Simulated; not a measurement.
# Si4Se, PBE: a self-consistent calculation at fixed positions

Program: an electronic-structure code (development build), plane waves with its own PAW datasets. The cell is a known structure type with other elements put in, at an estimated volume. It was generated, and needn't be a real material.

## Input

Lengths are in Å, energies in eV and positions fractional. Keys for the starting density, mixing and convergence are left out.

```yaml
crystal:
  lattice:
    - [0.0, 4.33201, 4.33201]
    - [4.33201, 0.0, 4.33201]
    - [4.33201, 4.33201, 0.0]
  atoms:
    - { symbol: Si, position: [0.12, 0.12, 0.12] }
    - { symbol: Si, position: [0.64, 0.12, 0.12] }
    - { symbol: Si, position: [0.12, 0.12, 0.64] }
    - { symbol: Si, position: [0.12, 0.64, 0.12] }
    - { symbol: Se, position: [0.0, 0.0, 0.0] }
kpoints:
  mp_grid: { grid: [4, 4, 4], shift: [0.0, 0.0, 0.0] }
magnetization:
  spin_polarized: false
scf:
  occupations: { method: fermi_dirac }
  lower_state_search: "off"
hamiltonian:
  pseudopotentials: { kind: paw }
  xc: pbe
basis:
  ecutwfc: 420
```

## Result

- Free energy: -7990.3529 eV per cell, -1598.0706 eV per atom (its zero depends on the PAW datasets)
- Energy extrapolated to zero smearing: -7990.3125 eV per cell
- Valence electrons: 32
- k-points at the start of the run: 8
- Spin: not polarised

Electrons near each atom are the smooth valence density's integral over a sphere (radii in Å: Si 1.40, Se 1.40). The spheres may overlap, only waves up to 11 Å⁻¹ are summed, and the values aren't ionic charges.

| Atom | Electrons |
|---|---|
| Si 1 | 4.13 |
| Si 2 | 4.13 |
| Si 3 | 4.13 |
| Si 4 | 4.13 |
| Se 5 | 17.34 |

Long-wave Fourier components of the smooth valence density, as its integral over the cell times exp(-iG·r), in electrons:

| h k l | d, Å | Re | Im |
|---|---|---|---|
| 0 0 1 | 5.002 | 17.4 | -3.16 |
| 0 1 0 | 5.002 | 17.4 | -3.16 |
| 1 0 0 | 5.002 | 17.4 | -3.16 |
| 1 1 1 | 5.002 | 17.4 | 3.16 |
| 0 1 1 | 4.332 | 13.6 | 0.00 |
| 1 0 1 | 4.332 | 13.6 | 0.00 |
| 1 1 0 | 4.332 | 13.6 | 0.00 |
| 0 1 -1 | 3.063 | 11.1 | 0.00 |
| 1 0 -1 | 3.063 | 11.1 | 0.00 |
| 1 1 2 | 3.063 | 11.1 | 0.00 |
| 1 2 1 | 3.063 | 11.1 | 0.00 |
| 1 -1 0 | 3.063 | 11.1 | 0.00 |
| 2 1 1 | 3.063 | 11.1 | 0.00 |
| 0 1 2 | 2.612 | 9.15 | -0.96 |

This state isn't known to be the ground state.
